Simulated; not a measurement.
# Nd2Rh4, PBE +U: a self-consistent calculation at fixed positions

Program: an electronic-structure code (development build), plane waves with its own PAW datasets. The cell matches entry 2310888 of the Crystallography Open Database, at 1.004 times its volume per atom.

## Input

Lengths are in Å, energies in eV and positions fractional. Keys for the starting density, mixing and convergence are left out.

```yaml
crystal:
  lattice:
    - [0.0, 3.78701456, 3.78701456]
    - [3.78701456, 0.0, 3.78701456]
    - [3.78701456, 3.78701456, 0.0]
  atoms:
    - { symbol: Nd, position: [0.0, 0.0, 0.0] }
    - { symbol: Nd, position: [0.25, 0.25, 0.25] }
    - { symbol: Rh, position: [0.625, 0.625, 0.625] }
    - { symbol: Rh, position: [0.125, 0.625, 0.625] }
    - { symbol: Rh, position: [0.625, 0.625, 0.125] }
    - { symbol: Rh, position: [0.625, 0.125, 0.625] }
kpoints:
  mp_grid: { grid: [4, 4, 4], shift: [0.0, 0.0, 0.0] }
magnetization:
  spin_polarized: true
scf:
  occupations: { method: fermi_dirac }
hamiltonian:
  pseudopotentials: { kind: paw }
  xc: pbe
  hubbard:
    projectors: all-electron-ortho-atomic
    sites: [{ species: Nd, l: f, u: 5.74, j: 0.66 }]
basis:
  ecutwfc: 420
```

## Result

- Free energy: -40277.7545 eV per cell, -6712.9591 eV per atom (its zero depends on the PAW datasets)
- Energy extrapolated to zero smearing: -40277.6808 eV per cell
- Valence electrons: 96
- k-points at the start of the run: 36 (the crystal's symmetry wasn't imposed)
- Spin: collinear
- Total spin moment of the cell: about 6.0 μB

Electrons near each atom are the smooth valence density's integral over a sphere (radii in Å: Nd 1.40, Rh 1.40). The spheres may overlap, only waves up to 11 Å⁻¹ are summed, and the values aren't ionic charges. The spin moments are the program's own, from other spheres that don't overlap.

| Atom | Electrons | Spin moment, μB |
|---|---|---|
| Nd 1 | 11.61 | 3.04 |
| Nd 2 | 11.61 | 3.04 |
| Rh 3 | 16.38 | -0.07 |
| Rh 4 | 16.38 | -0.07 |
| Rh 5 | 16.38 | -0.07 |
| Rh 6 | 16.38 | -0.07 |

Long-wave Fourier components of the smooth valence density, as the integral over the cell of the density times exp(-iG·r), in electrons:

| h k l | d, Å | Re | Im |
|---|---|---|---|
| 0 0 1 | 4.373 | -9.77 | 9.77 |
| 0 1 0 | 4.373 | -9.77 | 9.77 |
| 1 0 0 | 4.373 | -9.77 | 9.77 |
| 1 1 1 | 4.373 | -9.77 | -9.77 |
| 0 1 -1 | 2.678 | 11.0 | 0.00 |
| 1 0 -1 | 2.678 | 11.0 | 0.00 |
| 1 1 2 | 2.678 | 11.0 | 0.00 |
| 1 -1 0 | 2.678 | 11.0 | 0.00 |
| 1 2 1 | 2.678 | 11.0 | 0.00 |
| 2 1 1 | 2.678 | 11.0 | 0.00 |
| 0 1 2 | 2.284 | 15.6 | 15.6 |
| 0 2 1 | 2.284 | 15.6 | 15.6 |
| 1 0 2 | 2.284 | 15.6 | 15.6 |
| 1 1 -1 | 2.284 | 15.6 | -15.6 |

This state isn't known to be the ground state. An open f shell has many self-consistent states, and a run often ends in a higher one.
